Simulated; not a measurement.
# NbF6Rb2, PBE: a self-consistent calculation at fixed positions

Program: an electronic-structure code (development build), plane waves with its own PAW datasets. The cell matches entry 4030277 of the Crystallography Open Database, at 1.000 times its volume per atom.

## Input

Lengths are in Å, energies in eV and positions fractional. Keys for the starting density, mixing and convergence are left out.

```yaml
crystal:
  lattice:
    - [3.035657, 5.257909, 0.0]
    - [-3.035657, 5.257909, 0.0]
    - [0.0, 0.0, 4.800927]
  atoms:
    - { symbol: Nb, position: [0.0, 0.0, 0.0] }
    - { symbol: F, position: [0.156, 0.688, 0.202] }
    - { symbol: F, position: [0.156, 0.156, 0.202] }
    - { symbol: F, position: [0.688, 0.156, 0.202] }
    - { symbol: F, position: [0.844, 0.312, 0.798] }
    - { symbol: F, position: [0.312, 0.844, 0.798] }
    - { symbol: F, position: [0.844, 0.844, 0.798] }
    - { symbol: Rb, position: [0.33333, 0.33334, 0.669] }
    - { symbol: Rb, position: [0.66667, 0.66666, 0.331] }
kpoints:
  mp_grid: { grid: [4, 4, 4], shift: [0.0, 0.0, 0.5] }
magnetization:
  spin_polarized: false
scf:
  occupations: { method: fermi_dirac, width: 0.0295 }
  lower_state_search: "off"
hamiltonian:
  pseudopotentials: { kind: paw }
  xc: pbe
basis:
  ecutwfc: 420
```

## Result

- Free energy: -15946.4827 eV per cell, -1771.8314 eV per atom (its zero depends on the PAW datasets)
- Energy extrapolated to zero smearing: -15946.4624 eV per cell
- Valence electrons: 73
- k-points at the start of the run: 10
- Spin: not polarised

Electrons near each atom are the smooth valence density's integral over a sphere (radii in Å: Nb 1.40, F 0.96, Rb 1.40). The spheres may overlap, only waves up to 11 Å⁻¹ are summed, and the values aren't ionic charges.

| Atom | Electrons |
|---|---|
| Nb 1 | 12.60 |
| F 2 | 6.77 |
| F 3 | 6.77 |
| F 4 | 6.77 |
| F 5 | 6.77 |
| F 6 | 6.77 |
| F 7 | 6.77 |
| Rb 8 | 7.45 |
| Rb 9 | 7.45 |

Long-wave Fourier components of the smooth valence density, as its integral over the cell times exp(-iG·r), in electrons:

| h k l | d, Å | Re | Im |
|---|---|---|---|
| 0 1 0 | 5.258 | 12.9 | 0.00 |
| 1 0 0 | 5.258 | 12.9 | 0.00 |
| 1 1 0 | 5.258 | 12.9 | 0.00 |
| 0 0 1 | 4.801 | 14.8 | 0.00 |
| 0 1 1 | 3.545 | 12.0 | 0.00 |
| 0 1 -1 | 3.545 | 13.5 | 0.00 |
| 1 0 1 | 3.545 | 12.0 | 0.00 |
| 1 0 -1 | 3.545 | 13.5 | 0.00 |
| 1 1 1 | 3.545 | 13.5 | 0.00 |
| 1 1 -1 | 3.545 | 12.0 | 0.00 |
| 1 2 0 | 3.036 | 4.68 | 0.00 |
| 1 -1 0 | 3.036 | 4.68 | 0.00 |
| 2 1 0 | 3.036 | 4.68 | 0.00 |
| 0 2 0 | 2.629 | -12.6 | 0.00 |

This state isn't known to be the ground state.
